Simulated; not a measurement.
# Cl6TeRb2, a composed functional: a self-consistent calculation at fixed positions

Program: an electronic-structure code (development build), plane waves with its own PAW datasets. The cell is a known structure type with other elements put in, at an estimated volume. It was generated, and needn't be a real material.

## Input

Lengths are in Å, energies in eV and positions fractional. Keys for the starting density, mixing and convergence are left out.

```yaml
crystal:
  lattice:
    - [0.0, 5.282025, 5.282025]
    - [5.282025, 0.0, 5.282025]
    - [5.282025, 5.282025, 0.0]
  atoms:
    - { symbol: Cl, position: [0.7518, 0.2482, 0.2482] }
    - { symbol: Cl, position: [0.2482, 0.7518, 0.2482] }
    - { symbol: Cl, position: [0.2482, 0.7518, 0.7518] }
    - { symbol: Cl, position: [0.7518, 0.2482, 0.7518] }
    - { symbol: Cl, position: [0.2482, 0.2482, 0.7518] }
    - { symbol: Cl, position: [0.7518, 0.7518, 0.2482] }
    - { symbol: Te, position: [0.0, 0.0, 0.0] }
    - { symbol: Rb, position: [0.25, 0.25, 0.25] }
    - { symbol: Rb, position: [0.75, 0.75, 0.75] }
kpoints:
  mp_grid: { grid: [3, 3, 3], shift: [0.0, 0.0, 0.0] }
magnetization:
  spin_polarized: false
scf:
  occupations: { method: fermi_dirac, width: 0.1389 }
  lower_state_search: "off"
hamiltonian:
  pseudopotentials: { kind: paw }
  xc:
    exchange: { pbe: { weight: 1.0, kappa: 0.963, mu: 0.1401 } }
    correlation: pbesol
basis:
  ecutwfc: 420
```

## Result

- Free energy: -19778.1851 eV per cell, -2197.5761 eV per atom (its zero depends on the PAW datasets)
- Energy extrapolated to zero smearing: -19778.1849 eV per cell
- Valence electrons: 76
- k-points at the start of the run: 4
- Spin: not polarised

Electrons near each atom are the smooth valence density's integral over a sphere (radii in Å: Cl 1.28, Te 1.40, Rb 1.40). The spheres may overlap, only waves up to 11 Å⁻¹ are summed, and the values aren't ionic charges.

| Atom | Electrons |
|---|---|
| Cl 1 | 6.14 |
| Cl 2 | 6.14 |
| Cl 3 | 6.14 |
| Cl 4 | 6.14 |
| Cl 5 | 6.14 |
| Cl 6 | 6.14 |
| Te 7 | 13.73 |
| Rb 8 | 7.42 |
| Rb 9 | 7.42 |

Long-wave Fourier components of the smooth valence density, as its integral over the cell times exp(-iG·r), in electrons:

| h k l | d, Å | Re | Im |
|---|---|---|---|
| 0 0 1 | 6.099 | 13.9 | 0.00 |
| 0 1 0 | 6.099 | 13.9 | 0.00 |
| 1 0 0 | 6.099 | 13.9 | 0.00 |
| 1 1 1 | 6.099 | 13.9 | 0.00 |
| 0 1 1 | 5.282 | 10.8 | 0.00 |
| 1 0 1 | 5.282 | 10.8 | 0.00 |
| 1 1 0 | 5.282 | 10.8 | 0.00 |
| 0 1 -1 | 3.735 | 12.1 | 0.00 |
| 1 0 -1 | 3.735 | 12.1 | 0.00 |
| 1 1 2 | 3.735 | 12.1 | 0.00 |
| 1 2 1 | 3.735 | 12.1 | 0.00 |
| 1 -1 0 | 3.735 | 12.1 | 0.00 |
| 2 1 1 | 3.735 | 12.1 | 0.00 |
| 0 1 2 | 3.185 | 9.54 | 0.00 |

This state isn't known to be the ground state.
